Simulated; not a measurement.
# Zr4Fe4Cl24, PBE: a self-consistent calculation at fixed positions

Program: an electronic-structure code (development build), plane waves with its own PAW datasets. The cell is strained, with displaced atoms. It was generated, and needn't be a real material.

## Input

Lengths are in Å, energies in eV and positions fractional. Keys for the starting density, mixing and convergence are left out.

```yaml
crystal:
  lattice:
    - [9.335432, 5.305535, 0.07212]
    - [-3.178563, 5.421154, -0.132501]
    - [3.270356, 5.187144, 11.8866]
  atoms:
    - { symbol: Zr, position: [0.456416, 0.141931, 0.752516] }
    - { symbol: Zr, position: [0.972031, 0.623063, 0.735296] }
    - { symbol: Zr, position: [0.045925, 0.373819, 0.246468] }
    - { symbol: Zr, position: [0.540058, 0.889373, 0.246632] }
    - { symbol: Fe, position: [0.114115, 0.11186, 0.763067] }
    - { symbol: Fe, position: [0.626014, 0.636405, 0.759406] }
    - { symbol: Fe, position: [0.371005, 0.358799, 0.250479] }
    - { symbol: Fe, position: [0.875087, 0.896289, 0.249623] }
    - { symbol: Cl, position: [0.361243, 0.327997, 0.630093] }
    - { symbol: Cl, position: [0.852455, 0.837935, 0.62963] }
    - { symbol: Cl, position: [0.019157, 0.354398, 0.647721] }
    - { symbol: Cl, position: [0.519395, 0.847763, 0.619169] }
    - { symbol: Cl, position: [0.164279, 0.855141, 0.623111] }
    - { symbol: Cl, position: [0.678947, 0.383806, 0.627173] }
    - { symbol: Cl, position: [0.421739, 0.397861, 0.864721] }
    - { symbol: Cl, position: [0.90911, 0.88171, 0.875441] }
    - { symbol: Cl, position: [0.059304, 0.383084, 0.864842] }
    - { symbol: Cl, position: [0.548334, 0.872357, 0.876884] }
    - { symbol: Cl, position: [0.238007, 0.913957, 0.87417] }
    - { symbol: Cl, position: [0.735571, 0.405231, 0.87284] }
    - { symbol: Cl, position: [0.153625, 0.154758, 0.375293] }
    - { symbol: Cl, position: [0.65568, 0.665295, 0.374873] }
    - { symbol: Cl, position: [0.47903, 0.155268, 0.365805] }
    - { symbol: Cl, position: [0.980572, 0.670246, 0.363553] }
    - { symbol: Cl, position: [0.328789, 0.658064, 0.365037] }
    - { symbol: Cl, position: [0.822055, 0.11512, 0.373749] }
    - { symbol: Cl, position: [0.09142, 0.115533, 0.125392] }
    - { symbol: Cl, position: [0.588459, 0.631194, 0.126058] }
    - { symbol: Cl, position: [0.461303, 0.118793, 0.126729] }
    - { symbol: Cl, position: [0.93857, 0.611988, 0.140345] }
    - { symbol: Cl, position: [0.258408, 0.59242, 0.133587] }
    - { symbol: Cl, position: [0.76785, 0.070646, 0.139809] }
kpoints:
  mp_grid: { grid: [2, 3, 2], shift: [0.0, 0.5, 0.0] }
magnetization:
  spin_polarized: false
scf:
  occupations: { method: cold, width: 0.1017 }
  lower_state_search: "off"
hamiltonian:
  pseudopotentials: { kind: paw }
  xc: pbe
basis:
  ecutwfc: 420
```

## Result

- Free energy: -60602.5605 eV per cell, -1893.8300 eV per atom (its zero depends on the PAW datasets)
- Energy extrapolated to zero smearing: -60602.5605 eV per cell
- Valence electrons: 280
- k-points at the start of the run: 8
- Spin: not polarised

Electrons near each atom are the smooth valence density's integral over a sphere (radii in Å: Zr 1.40, Fe 1.40, Cl 1.28). The spheres may overlap, only waves up to 11 Å⁻¹ are summed, and the values aren't ionic charges.

| Atom | Electrons |
|---|---|
| Zr 1 | 9.96 |
| Zr 2 | 10.23 |
| Zr 3 | 9.92 |
| Zr 4 | 10.10 |
| Fe 5 | 15.32 |
| Fe 6 | 15.36 |
| Fe 7 | 15.26 |
| Fe 8 | 15.53 |
| Cl 9 | 6.22 |
| Cl 10 | 6.21 |
| Cl 11 | 6.36 |
| Cl 12 | 6.14 |
| Cl 13 | 6.29 |
| Cl 14 | 6.20 |
| Cl 15 | 6.29 |
| Cl 16 | 6.21 |
| Cl 17 | 6.24 |
| Cl 18 | 6.24 |
| Cl 19 | 6.21 |
| Cl 20 | 6.19 |
| Cl 21 | 6.19 |
| Cl 22 | 6.17 |
| Cl 23 | 6.23 |
| Cl 24 | 6.20 |
| Cl 25 | 6.24 |
| Cl 26 | 6.24 |
| Cl 27 | 6.24 |
| Cl 28 | 6.23 |
| Cl 29 | 6.27 |
| Cl 30 | 6.23 |
| Cl 31 | 6.24 |
| Cl 32 | 6.28 |

Long-wave Fourier components of the smooth valence density, as its integral over the cell times exp(-iG·r), in electrons:

| h k l | d, Å | Re | Im |
|---|---|---|---|
| 0 0 1 | 11.908 | 1.65 | -0.90 |
| 1 0 1 | 9.835 | -0.71 | 0.49 |
| 1 0 0 | 9.741 | 0.76 | 0.72 |
| 1 0 2 | 6.423 | -2.11 | -1.03 |
| 1 0 -1 | 6.344 | -0.66 | -1.57 |
| 0 1 0 | 6.136 | 5.21 | 1.54 |
| 0 1 1 | 6.011 | -1.31 | -7.31 |
| 0 0 2 | 5.954 | -104 | 2.27 |
| 1 -1 0 | 5.452 | 43.6 | 0.24 |
| 1 1 1 | 5.390 | 44.1 | -0.60 |
| 2 0 1 | 5.368 | 42.3 | 1.96 |
| 1 -1 1 | 5.039 | 34.8 | 4.30 |
| 0 1 -1 | 5.028 | 1.71 | 3.69 |
| 1 1 0 | 4.965 | -31.2 | 2.14 |

This state isn't known to be the ground state.
